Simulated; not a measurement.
# Pt4Sb4Fe4, PBE: a self-consistent calculation at fixed positions

Program: an electronic-structure code (development build), plane waves with its own PAW datasets. The cell is strained, with displaced atoms. It was generated, and needn't be a real material.

## Input

Lengths are in Å, energies in eV and positions fractional. Keys for the starting density, mixing and convergence are left out.

```yaml
crystal:
  lattice:
    - [6.638644, 0.035574, 0.135288]
    - [0.035574, 6.542606, 0.261295]
    - [0.135288, 0.261295, 6.4115]
  atoms:
    - { symbol: Pt, position: [0.038175, 0.9581, 0.97147] }
    - { symbol: Pt, position: [0.446912, 0.031641, 0.543137] }
    - { symbol: Pt, position: [0.507844, 0.497691, 0.965216] }
    - { symbol: Pt, position: [0.994253, 0.497372, 0.502232] }
    - { symbol: Sb, position: [0.414038, 0.377939, 0.377199] }
    - { symbol: Sb, position: [0.117444, 0.615812, 0.847862] }
    - { symbol: Sb, position: [0.884418, 0.118967, 0.63757] }
    - { symbol: Sb, position: [0.614875, 0.840411, 0.092814] }
    - { symbol: Fe, position: [0.695478, 0.632469, 0.641363] }
    - { symbol: Fe, position: [0.892928, 0.381895, 0.164054] }
    - { symbol: Fe, position: [0.148928, 0.90552, 0.386797] }
    - { symbol: Fe, position: [0.383304, 0.061005, 0.883295] }
kpoints:
  mp_grid: { grid: [3, 3, 3], shift: [0.0, 0.0, 0.0] }
magnetization:
  spin_polarized: false
scf:
  occupations: { method: fermi_dirac }
  lower_state_search: "off"
hamiltonian:
  pseudopotentials: { kind: paw }
  xc: pbe
basis:
  ecutwfc: 420
```

## Result

- Free energy: -93941.9397 eV per cell, -7828.4950 eV per atom (its zero depends on the PAW datasets)
- Energy extrapolated to zero smearing: -93941.4513 eV per cell
- Valence electrons: 196
- k-points at the start of the run: 14
- Spin: not polarised

Electrons near each atom are the smooth valence density's integral over a sphere (radii in Å: Pt 1.40, Sb 1.40, Fe 1.40). The spheres may overlap, only waves up to 11 Å⁻¹ are summed, and the values aren't ionic charges.

| Atom | Electrons |
|---|---|
| Pt 1 | 17.06 |
| Pt 2 | 17.11 |
| Pt 3 | 16.94 |
| Pt 4 | 17.09 |
| Sb 5 | 13.06 |
| Sb 6 | 13.14 |
| Sb 7 | 13.04 |
| Sb 8 | 13.05 |
| Fe 9 | 15.39 |
| Fe 10 | 15.12 |
| Fe 11 | 15.23 |
| Fe 12 | 15.76 |

Long-wave Fourier components of the smooth valence density, as its integral over the cell times exp(-iG·r), in electrons:

| h k l | d, Å | Re | Im |
|---|---|---|---|
| 1 0 0 | 6.634 | 3.22 | -4.59 |
| 0 1 0 | 6.526 | 1.67 | 5.95 |
| 0 0 1 | 6.392 | -1.34 | 14.1 |
| 0 1 1 | 4.762 | -5.18 | 16.9 |
| 1 0 1 | 4.700 | -9.21 | -3.23 |
| 1 1 0 | 4.672 | -6.13 | -18.5 |
| 1 -1 0 | 4.633 | -3.63 | -25.2 |
| 1 0 -1 | 4.512 | -6.23 | 3.93 |
| 0 1 -1 | 4.394 | 10.1 | 1.75 |
| 1 1 1 | 3.937 | 13.9 | -7.28 |
| 1 -1 -1 | 3.803 | 13.2 | 6.14 |
| 1 -1 1 | 3.702 | 19.0 | 9.82 |
| 1 1 -1 | 3.626 | 21.2 | 5.94 |
| 2 0 0 | 3.317 | 42.1 | 5.03 |

This state isn't known to be the ground state.
